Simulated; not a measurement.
# PbNiF6Co, PBE +U: a self-consistent calculation at fixed positions

Program: an electronic-structure code (development build), plane waves with its own PAW datasets. The cell is a crystal's, with a point defect. It was generated, and needn't be a real material.

## Input

Lengths are in Å, energies in eV and positions fractional. Keys for the starting density, mixing and convergence are left out.

```yaml
crystal:
  lattice:
    - [2.674803, 4.573945, -0.087859]
    - [-2.601226, 4.531465, -0.160331]
    - [0.040389, -3.163483, 5.117322]
  atoms:
    - { symbol: Pb, position: [0.503239, 0.521293, 0.514192] }
    - { symbol: Ni, position: [0.97753, 0.99781, 0.9841], spin: 2.0 }
    - { symbol: F, position: [0.230814, 0.623581, 0.76014] }
    - { symbol: F, position: [0.905031, 0.225913, 0.760035] }
    - { symbol: F, position: [0.623723, 0.906967, 0.748267] }
    - { symbol: F, position: [0.776567, 0.398701, 0.251259] }
    - { symbol: F, position: [0.097469, 0.747159, 0.21956] }
    - { symbol: F, position: [0.373344, 0.10469, 0.23679] }
    - { symbol: Co, position: [0.653458, 0.742132, 0.11354], spin: 3.0 }
kpoints:
  mp_grid: { grid: [4, 4, 4], shift: [0.0, 0.0, 0.0] }
magnetization:
  spin_polarized: true
scf:
  occupations: { method: tetrahedron }
  lower_state_search: "off"
hamiltonian:
  pseudopotentials: { kind: paw }
  xc: pbe
  hubbard:
    projectors: all-electron-ortho-atomic
    sites:
      - { species: Co, l: d, u_eff: 5.42 }
      - { species: Ni, l: d, u_eff: 4.17 }
total_charge: -1
basis:
  ecutwfc: 420
```

## Result

- Free energy: -27710.5054 eV per cell, -3078.9450 eV per atom (its zero depends on the PAW datasets)
- Valence electrons: 92
- k-points at the start of the run: 36
- Spin: collinear
- Total spin moment of the cell: about 4.0 μB

Electrons near each atom are the smooth valence density's integral over a sphere (radii in Å: Pb 1.40, Ni 1.38, F 0.96, Co 1.39). The spheres may overlap, only waves up to 11 Å⁻¹ are summed, and the values aren't ionic charges. The spin moments are the program's own, from other spheres that don't overlap.

| Atom | Electrons | Spin moment, μB |
|---|---|---|
| Pb 1 | 12.24 | 0.01 |
| Ni 2 | 17.76 | 1.64 |
| F 3 | 6.74 | 0.05 |
| F 4 | 6.73 | 0.05 |
| F 5 | 6.81 | 0.04 |
| F 6 | 6.75 | 0.04 |
| F 7 | 6.74 | 0.04 |
| F 8 | 6.83 | 0.04 |
| Co 9 | 16.83 | 1.64 |

Long-wave Fourier components of the smooth valence density, as its integral over the cell times exp(-iG·r), in electrons:

| h k l | d, Å | Re | Im |
|---|---|---|---|
| 0 0 1 | 5.028 | 18.9 | -7.11 |
| 1 1 -1 | 4.419 | 6.06 | -13.6 |
| 1 0 0 | 4.394 | 0.20 | 14.1 |
| 0 1 0 | 4.279 | 6.21 | 16.3 |
| 0 1 -1 | 3.971 | 17.5 | 7.40 |
| 1 0 -1 | 3.930 | 14.9 | 3.65 |
| 1 1 0 | 3.806 | 14.5 | -7.29 |
| 1 1 -2 | 2.982 | 23.7 | -12.1 |
| 1 0 1 | 2.911 | 19.3 | 13.4 |
| 0 1 1 | 2.829 | 25.0 | 11.9 |
| 2 1 -1 | 2.648 | 16.2 | 7.44 |
| 1 -1 0 | 2.637 | 14.7 | 8.73 |
| 1 2 -1 | 2.609 | 14.9 | -1.99 |
| 0 1 -2 | 2.571 | -8.54 | -0.32 |

This state isn't known to be the ground state.
